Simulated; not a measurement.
# Ag2Cd4Au2, RPBE with spin-orbit coupling: a self-consistent calculation at fixed positions

Program: an electronic-structure code (development build), plane waves with its own PAW datasets. The cell is strained, with displaced atoms. It was generated, and needn't be a real material.

## Input

Lengths are in Å, energies in eV and positions fractional. Keys for the starting density, mixing and convergence are left out.

```yaml
crystal:
  lattice:
    - [-3.42804, 0.00413, 3.472109]
    - [3.389755, 0.039796, 3.433824]
    - [0.035667, 6.906693, 0.043926]
  atoms:
    - { symbol: Ag, position: [0.990127, 0.972546, 0.982042] }
    - { symbol: Ag, position: [0.483179, 0.452671, 0.521173] }
    - { symbol: Cd, position: [0.986905, 0.503796, 0.293811] }
    - { symbol: Cd, position: [0.458566, 0.980113, 0.772986] }
    - { symbol: Cd, position: [0.013492, 0.505744, 0.724638] }
    - { symbol: Cd, position: [0.48749, 0.965275, 0.238516] }
    - { symbol: Au, position: [0.02571, 0.99875, 0.513576] }
    - { symbol: Au, position: [0.503026, 0.5091, 0.062572] }
kpoints:
  mp_grid: { grid: [4, 4, 3], shift: [0.5, 0.5, 0.0] }
magnetization:
  noncollinear: true
  spin_orbit: true
scf:
  occupations: { method: cold, width: 0.0738 }
hamiltonian:
  pseudopotentials: { kind: paw_fr }
  xc: rpbe
basis:
  ecutwfc: 420
```

## Result

- Free energy: -74665.0918 eV per cell, -9333.1365 eV per atom (its zero depends on the PAW datasets)
- Energy extrapolated to zero smearing: -74665.0921 eV per cell
- Valence electrons: 156
- k-points at the start of the run: 24
- Spin: spinor wavefunctions, with every site's spin moment under 0.01 μB

Electrons near each atom are the smooth valence density's integral over a sphere (radii in Å: Ag 1.40, Cd 1.40, Au 1.40). The spheres may overlap, only waves up to 11 Å⁻¹ are summed, and the values aren't ionic charges.

| Atom | Electrons |
|---|---|
| Ag 1 | 17.98 |
| Ag 2 | 18.04 |
| Cd 3 | 18.74 |
| Cd 4 | 18.73 |
| Cd 5 | 18.75 |
| Cd 6 | 18.78 |
| Au 7 | 17.82 |
| Au 8 | 17.81 |

Long-wave Fourier components of the smooth valence density, as its integral over the cell times exp(-iG·r), in electrons:

| h k l | d, Å | Re | Im |
|---|---|---|---|
| 0 0 1 | 6.906 | -5.14 | -0.54 |
| 1 0 0 | 4.879 | 0.36 | -8.65 |
| 0 1 0 | 4.824 | -0.03 | 5.83 |
| 1 0 1 | 3.988 | -2.15 | 11.6 |
| 0 1 1 | 3.986 | 13.2 | 14.1 |
| 1 0 -1 | 3.982 | -13.6 | -3.17 |
| 0 1 -1 | 3.925 | 9.46 | 1.65 |
| 0 0 2 | 3.453 | -5.95 | -6.90 |
| 1 1 0 | 3.453 | -4.54 | -3.24 |
| 1 -1 0 | 3.409 | -4.90 | -6.61 |
| 1 1 1 | 3.104 | 0.53 | -2.50 |
| 1 1 -1 | 3.072 | 5.56 | -1.80 |
| 1 -1 -1 | 3.069 | -0.10 | 4.37 |
| 1 -1 1 | 3.044 | 4.91 | 2.84 |

This state isn't known to be the ground state.
